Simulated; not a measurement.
# AuORb3, PBE: a self-consistent calculation at fixed positions

Program: an electronic-structure code (development build), plane waves with its own PAW datasets. The cell is a known structure type with other elements put in, then strained and with its atoms displaced. It was generated, and needn't be a real material.

## Input

Lengths are in Å, energies in eV and positions fractional. Keys for the starting density, mixing and convergence are left out.

```yaml
crystal:
  lattice:
    - [5.430806, -0.089705, -0.050576]
    - [-0.089705, 5.411982, -0.01631]
    - [-0.050576, -0.01631, 5.523933]
  atoms:
    - { symbol: Au, position: [0.983849, 0.020864, 0.984804] }
    - { symbol: O, position: [0.51112, 0.499435, 0.487955] }
    - { symbol: Rb, position: [0.484116, 0.495125, 0.996386] }
    - { symbol: Rb, position: [0.989207, 0.489071, 0.479315] }
    - { symbol: Rb, position: [0.4991, 0.019982, 0.496505] }
kpoints:
  mp_grid: { grid: [4, 4, 3], shift: [0.5, 0.5, 0.5] }
magnetization:
  spin_polarized: false
scf:
  occupations: { method: fermi_dirac }
  lower_state_search: "off"
hamiltonian:
  pseudopotentials: { kind: paw }
  xc: pbe
basis:
  ecutwfc: 420
```

## Result

- Free energy: -23519.5978 eV per cell, -4703.9196 eV per atom (its zero depends on the PAW datasets)
- Energy extrapolated to zero smearing: -23519.5871 eV per cell
- Valence electrons: 52
- k-points at the start of the run: 24
- Spin: not polarised

Electrons near each atom are the smooth valence density's integral over a sphere (radii in Å: Au 1.40, O 0.95, Rb 1.40). The spheres may overlap, only waves up to 11 Å⁻¹ are summed, and the values aren't ionic charges.

| Atom | Electrons |
|---|---|
| Au 1 | 17.76 |
| O 2 | 5.54 |
| Rb 3 | 7.49 |
| Rb 4 | 7.50 |
| Rb 5 | 7.50 |

Long-wave Fourier components of the smooth valence density, as the integral over the cell of the density times exp(-iG·r), in electrons:

| h k l | d, Å | Re | Im |
|---|---|---|---|
| 0 0 1 | 5.523 | 3.61 | 0.24 |
| 1 0 0 | 5.428 | 3.56 | 1.81 |
| 0 1 0 | 5.410 | 3.43 | -3.68 |
| 1 0 -1 | 3.908 | 14.2 | -0.85 |
| 1 -1 0 | 3.897 | 13.9 | 2.60 |
| 0 1 -1 | 3.877 | 13.9 | -3.18 |
| 0 1 1 | 3.852 | 14.0 | 1.24 |
| 1 0 1 | 3.836 | 14.0 | 1.22 |
| 1 1 0 | 3.770 | 14.0 | -0.17 |
| 1 -1 -1 | 3.197 | 21.1 | 2.50 |
| 1 -1 1 | 3.171 | 20.3 | 5.63 |
| 1 1 -1 | 3.139 | 20.7 | -0.98 |
| 1 1 1 | 3.089 | 20.2 | 2.14 |
| 0 0 2 | 2.762 | 26.0 | 4.01 |

This state isn't known to be the ground state.
